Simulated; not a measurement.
# Sr3Pd3Hg3, PBE0: a self-consistent calculation at fixed positions

Program: an electronic-structure code (development build), plane waves with its own PAW datasets. The cell is a known structure type with other elements put in, then strained and with its atoms displaced. It was generated, and needn't be a real material.

## Input

Lengths are in Å, energies in eV and positions fractional. Keys for the starting density, mixing and convergence are left out.

```yaml
crystal:
  lattice:
    - [4.020203, 6.802157, -0.053499]
    - [-3.947357, 6.760099, -0.020356]
    - [-0.016569, -0.021317, 3.84102]
  atoms:
    - { symbol: Sr, position: [0.587169, 0.41053, 0.497871] }
    - { symbol: Sr, position: [0.395092, 0.021027, 0.519192] }
    - { symbol: Sr, position: [0.992769, 0.624502, 0.495241] }
    - { symbol: Pd, position: [0.004169, 0.006608, 0.538819] }
    - { symbol: Pd, position: [0.360646, 0.300608, 0.955864] }
    - { symbol: Pd, position: [0.699479, 0.652585, 0.978782] }
    - { symbol: Hg, position: [0.251031, 0.749191, 0.986317] }
    - { symbol: Hg, position: [0.776838, 0.990058, 0.989551] }
    - { symbol: Hg, position: [0.99298, 0.235854, 0.968176] }
kpoints:
  mp_grid: { grid: [2, 2, 3], shift: [0, 0, 0] }
magnetization:
  spin_polarized: false
scf:
  occupations: { method: fermi_dirac }
hamiltonian:
  pseudopotentials: { kind: paw }
  xc: pbe0
basis:
  ecutwfc: 420
```

## Result

The hybrid ran on the mesh above. Its free energy and density were then corrected to a 3×3×5 mesh, by adding the change that a PBE run showed between the two meshes.

- Free energy: -73009.2461 eV per cell, -8112.1385 eV per atom (its zero depends on the PAW datasets)
- Valence electrons: 144
- k-points at the start of the run: 8
- Spin: not polarised

Electrons near each atom are the smooth valence density's integral over a sphere (radii in Å: Sr 1.40, Pd 1.40, Hg 1.40). The spheres may overlap, only waves up to 11 Å⁻¹ are summed, and the values aren't ionic charges.

| Atom | Electrons |
|---|---|
| Sr 1 | 8.09 |
| Sr 2 | 8.13 |
| Sr 3 | 8.12 |
| Pd 4 | 17.65 |
| Pd 5 | 17.37 |
| Pd 6 | 17.33 |
| Hg 7 | 18.66 |
| Hg 8 | 18.72 |
| Hg 9 | 18.76 |

Long-wave Fourier components of the smooth valence density, as its integral over the cell times exp(-iG·r), in electrons:

| h k l | d, Å | Re | Im |
|---|---|---|---|
| 1 0 0 | 6.901 | 16.4 | 2.76 |
| 0 1 0 | 6.838 | 16.7 | -1.31 |
| 1 1 0 | 6.780 | 15.2 | 1.21 |
| 1 -1 0 | 3.983 | 23.8 | 6.68 |
| 2 1 0 | 3.950 | 21.4 | -21.0 |
| 1 2 0 | 3.914 | 16.9 | 16.5 |
| 0 0 1 | 3.841 | 39.9 | 14.6 |
| 2 0 0 | 3.451 | -3.85 | 11.3 |
| 0 2 0 | 3.419 | -8.16 | -8.30 |
| 2 2 0 | 3.390 | -1.14 | -2.19 |
| 1 0 -1 | 3.374 | -7.08 | 0.97 |
| 1 1 -1 | 3.358 | -7.32 | -0.92 |
| 0 1 1 | 3.351 | -2.11 | 3.05 |
| 0 1 -1 | 3.346 | -9.48 | -2.82 |

This state isn't known to be the ground state.
